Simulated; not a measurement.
# Pr2Tl4, PBE: a self-consistent calculation at fixed positions

Program: an electronic-structure code (development build), plane waves with its own PAW datasets. The cell is a known structure type with other elements put in, at an estimated volume. It was generated, and needn't be a real material.

## Input

Lengths are in Å, energies in eV and positions fractional. Keys for the starting density, mixing and convergence are left out.

```yaml
crystal:
  lattice:
    - [0.0, 4.41773, 4.41773]
    - [4.41773, 0.0, 4.41773]
    - [4.41773, 4.41773, 0.0]
  atoms:
    - { symbol: Pr, position: [0.0, 0.0, 0.0] }
    - { symbol: Pr, position: [0.25, 0.25, 0.25] }
    - { symbol: Tl, position: [0.625, 0.625, 0.625] }
    - { symbol: Tl, position: [0.125, 0.625, 0.625] }
    - { symbol: Tl, position: [0.625, 0.625, 0.125] }
    - { symbol: Tl, position: [0.625, 0.125, 0.625] }
kpoints:
  mp_grid: { grid: [4, 4, 4], shift: [0.0, 0.0, 0.0] }
magnetization:
  spin_polarized: false
scf:
  occupations: { method: gaussian, width: 0.0365 }
  lower_state_search: "off"
hamiltonian:
  pseudopotentials: { kind: paw }
  xc: pbe
basis:
  ecutwfc: 420
```

## Result

- Free energy: -59644.7747 eV per cell, -9940.7958 eV per atom (its zero depends on the PAW datasets)
- Energy extrapolated to zero smearing: -59644.7507 eV per cell
- Valence electrons: 78
- k-points at the start of the run: 8
- Spin: not polarised

Electrons near each atom are the smooth valence density's integral over a sphere (radii in Å: Pr 1.40, Tl 1.40). The spheres may overlap, only waves up to 11 Å⁻¹ are summed, and the values aren't ionic charges.

| Atom | Electrons |
|---|---|
| Pr 1 | 10.36 |
| Pr 2 | 10.36 |
| Tl 3 | 11.36 |
| Tl 4 | 11.36 |
| Tl 5 | 11.36 |
| Tl 6 | 11.36 |

Long-wave Fourier components of the smooth valence density, as its integral over the cell times exp(-iG·r), in electrons:

| h k l | d, Å | Re | Im |
|---|---|---|---|
| 0 0 1 | 5.101 | -5.17 | 5.17 |
| 0 1 0 | 5.101 | -5.17 | 5.17 |
| 1 0 0 | 5.101 | -5.17 | 5.17 |
| 1 1 1 | 5.101 | -5.17 | -5.17 |
| 0 1 -1 | 3.124 | 11.7 | 0.00 |
| 1 0 -1 | 3.124 | 11.7 | 0.00 |
| 1 1 2 | 3.124 | 11.7 | 0.00 |
| 1 2 1 | 3.124 | 11.7 | 0.00 |
| 1 -1 0 | 3.124 | 11.7 | 0.00 |
| 2 1 1 | 3.124 | 11.7 | 0.00 |
| 0 1 2 | 2.664 | 13.2 | 13.2 |
| 0 2 1 | 2.664 | 13.2 | 13.2 |
| 1 0 2 | 2.664 | 13.2 | 13.2 |
| 1 1 -1 | 2.664 | 13.2 | -13.2 |

This state isn't known to be the ground state.
